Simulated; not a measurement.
# NaO2Rh, PBE: a self-consistent calculation at fixed positions

Program: an electronic-structure code (development build), plane waves with its own PAW datasets. The cell is strained, with displaced atoms. It was generated, and needn't be a real material.

## Input

Lengths are in Å, energies in eV and positions fractional. Keys for the starting density, mixing and convergence are left out.

```yaml
crystal:
  lattice:
    - [3.120739, 0.034265, -0.012061]
    - [-1.530695, 2.536806, 0.015937]
    - [-0.03994, -1.683505, 4.913271]
  atoms:
    - { symbol: Na, position: [0.993151, 0.984728, 0.996556] }
    - { symbol: O, position: [0.245071, 0.502317, 0.741612] }
    - { symbol: O, position: [0.798799, 0.535769, 0.255476] }
    - { symbol: Rh, position: [0.508581, 0.964038, 0.503083] }
kpoints:
  mp_grid: { grid: [7, 7, 4], shift: [0.0, 0.5, 0.0] }
magnetization:
  spin_polarized: false
scf:
  occupations: { method: gaussian, width: 0.0952 }
  lower_state_search: "off"
hamiltonian:
  pseudopotentials: { kind: paw }
  xc: pbe
basis:
  ecutwfc: 420
```

## Result

- Free energy: -9022.6932 eV per cell, -2255.6733 eV per atom (its zero depends on the PAW datasets)
- Energy extrapolated to zero smearing: -9022.6932 eV per cell
- Valence electrons: 38
- k-points at the start of the run: 99
- Spin: not polarised

Electrons near each atom are the smooth valence density's integral over a sphere (radii in Å: Na 1.40, O 0.95, Rh 1.40). The spheres may overlap, only waves up to 11 Å⁻¹ are summed, and the values aren't ionic charges.

| Atom | Electrons |
|---|---|
| Na 1 | 9.06 |
| O 2 | 5.69 |
| O 3 | 5.66 |
| Rh 4 | 16.49 |

Long-wave Fourier components of the smooth valence density, as the integral over the cell of the density times exp(-iG·r), in electrons:

| h k l | d, Å | Re | Im |
|---|---|---|---|
| 0 0 1 | 4.920 | -6.61 | 0.42 |
| 1 0 0 | 2.645 | -1.83 | 0.61 |
| 1 -1 0 | 2.600 | -3.22 | 2.24 |
| 1 0 -1 | 2.529 | 7.58 | 0.96 |
| 0 1 -1 | 2.513 | -3.06 | -1.64 |
| 1 -1 1 | 2.474 | 6.92 | -2.74 |
| 0 0 2 | 2.460 | 7.30 | -0.22 |
| 0 1 0 | 2.419 | 6.99 | 3.42 |
| 1 0 1 | 2.171 | 19.6 | -1.03 |
| 1 -1 -1 | 2.156 | 19.4 | -2.52 |
| 0 1 -2 | 2.092 | 18.7 | 1.29 |
| 1 0 -2 | 1.991 | -1.98 | 0.18 |
| 1 -1 2 | 1.956 | -0.13 | 2.00 |
| 0 1 1 | 1.939 | -0.30 | -0.80 |

This state isn't known to be the ground state.
